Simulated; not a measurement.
# Co2Br2, a composed functional: a self-consistent calculation at fixed positions

Program: an electronic-structure code (development build), plane waves with its own PAW datasets. The cell is a known structure type with other elements put in, at an estimated volume. It was generated, and needn't be a real material.

## Input

Lengths are in Å, energies in eV and positions fractional. Keys for the starting density, mixing and convergence are left out.

```yaml
crystal:
  lattice:
    - [3.36047595, 0.0, 0.0]
    - [-1.68023798, 2.91026434, 0.0]
    - [-1.68023798, 0.97008845, 8.97604241]
  atoms:
    - { symbol: Co, position: [0.2092, 0.7908, 0.6276], spin: 3.0 }
    - { symbol: Co, position: [0.7908, 0.2092, 0.3724], spin: 3.0 }
    - { symbol: Br, position: [0.3917, 0.6083, 0.1751] }
    - { symbol: Br, position: [0.6083, 0.3917, 0.8249] }
kpoints:
  mp_grid: { grid: [6, 6, 2], shift: [0, 0, 0] }
magnetization:
  spin_polarized: true
scf:
  occupations: { method: cold, width: 0.0356 }
hamiltonian:
  pseudopotentials: { kind: paw }
  xc:
    exchange: pbe
    correlation: pbe
    exx: { coeff: 0.402, omega: 0.313 }
basis:
  ecutwfc: 420
```

## Result

- Free energy: -15821.3852 eV per cell, -3955.3463 eV per atom (its zero depends on the PAW datasets)
- Energy extrapolated to zero smearing: -15821.3852 eV per cell
- Valence electrons: 48
- k-points at the start of the run: 26
- Spin: collinear
- Total spin moment of the cell: about 0.0 μB

Electrons near each atom are the smooth valence density's integral over a sphere (radii in Å: Co 1.39, Br 1.40). The spheres may overlap, only waves up to 11 Å⁻¹ are summed, and the values aren't ionic charges. The spin moments are the program's own, from other spheres that don't overlap.

| Atom | Electrons | Spin moment, μB |
|---|---|---|
| Co 1 | 15.80 | -2.77 |
| Co 2 | 15.80 | 2.77 |
| Br 3 | 6.21 | 0.09 |
| Br 4 | 6.21 | -0.09 |

Long-wave Fourier components of the smooth valence density, as its integral over the cell times exp(-iG·r), in electrons:

| h k l | d, Å | Re | Im |
|---|---|---|---|
| 0 0 1 | 8.976 | -16.8 | 0.00 |
| 0 0 2 | 4.488 | -6.47 | 0.00 |
| 0 0 3 | 2.992 | 12.5 | 0.00 |
| 0 1 0 | 2.893 | 2.05 | 0.00 |
| 1 0 0 | 2.893 | 2.07 | 0.00 |
| 1 -1 -1 | 2.893 | 2.05 | 0.00 |
| 0 1 1 | 2.845 | -20.0 | 0.00 |
| 1 0 -1 | 2.845 | -20.0 | 0.00 |
| 1 -1 0 | 2.845 | -20.0 | 0.00 |
| 0 1 -1 | 2.671 | 8.02 | 0.00 |
| 1 0 1 | 2.671 | 8.04 | 0.00 |
| 1 -1 -2 | 2.671 | 8.02 | 0.00 |
| 0 1 2 | 2.560 | 25.7 | 0.00 |
| 1 0 -2 | 2.560 | 25.7 | 0.00 |

This state isn't known to be the ground state.
